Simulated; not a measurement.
# La2Fe2As2O2, r2SCAN: a self-consistent calculation at fixed positions

Program: an electronic-structure code (development build), plane waves with its own PAW datasets. The cell is strained, with displaced atoms. It was generated, and needn't be a real material.

## Input

Lengths are in Å, energies in eV and positions fractional. Keys for the starting density, mixing and convergence are left out.

```yaml
crystal:
  lattice:
    - [4.154887, -0.003727, -0.008748]
    - [-0.003727, 4.133548, -0.011895]
    - [-0.01895, -0.025765, 8.992806]
  atoms:
    - { symbol: La, position: [0.265492, 0.232844, 0.133416] }
    - { symbol: La, position: [0.793808, 0.748919, 0.831572] }
    - { symbol: Fe, position: [0.775032, 0.232091, 0.501839] }
    - { symbol: Fe, position: [0.244009, 0.748283, 0.492666] }
    - { symbol: As, position: [0.237907, 0.25578, 0.649993] }
    - { symbol: As, position: [0.756928, 0.793149, 0.347631] }
    - { symbol: O, position: [0.749164, 0.245763, 0.009683] }
    - { symbol: O, position: [0.21951, 0.76724, 0.0036] }
kpoints:
  mp_grid: { grid: [4, 4, 2], shift: [0.5, 0.0, 0.5] }
magnetization:
  spin_polarized: false
scf:
  occupations: { method: fermi_dirac }
  lower_state_search: "off"
hamiltonian:
  pseudopotentials: { kind: paw }
  xc: r2scan
basis:
  ecutwfc: 500
```

## Result

- Free energy: -32375.1423 eV per cell, -4046.8928 eV per atom (its zero depends on the PAW datasets)
- Energy extrapolated to zero smearing: -32375.0717 eV per cell
- Valence electrons: 96
- k-points at the start of the run: 16
- Spin: not polarised

Electrons near each atom are the smooth valence density's integral over a sphere (radii in Å: La 1.40, Fe 1.40, As 1.40, O 0.95). The spheres may overlap, only waves up to 11 Å⁻¹ are summed, and the values aren't ionic charges.

| Atom | Electrons |
|---|---|
| La 1 | 8.25 |
| La 2 | 8.10 |
| Fe 3 | 15.70 |
| Fe 4 | 15.62 |
| As 5 | 14.27 |
| As 6 | 14.24 |
| O 7 | 5.67 |
| O 8 | 5.70 |

Long-wave Fourier components of the smooth valence density, as its integral over the cell times exp(-iG·r), in electrons:

| h k l | d, Å | Re | Im |
|---|---|---|---|
| 0 0 1 | 8.993 | -24.4 | 0.06 |
| 0 0 2 | 4.496 | 26.0 | -1.11 |
| 1 0 0 | 4.155 | 6.11 | -0.27 |
| 0 1 0 | 4.133 | 5.47 | -0.40 |
| 1 0 -1 | 3.778 | -11.4 | -2.75 |
| 1 0 1 | 3.766 | 7.41 | 1.26 |
| 0 1 -1 | 3.764 | -11.7 | 2.61 |
| 0 1 1 | 3.748 | 8.22 | -4.01 |
| 1 0 -2 | 3.058 | 27.2 | -2.89 |
| 0 1 -2 | 3.052 | 29.2 | -4.17 |
| 1 0 2 | 3.045 | -22.7 | -0.91 |
| 0 1 2 | 3.034 | -27.0 | 0.59 |
| 0 0 3 | 2.998 | -1.54 | -4.38 |
| 1 -1 0 | 2.933 | -3.99 | 3.00 |

This state isn't known to be the ground state.
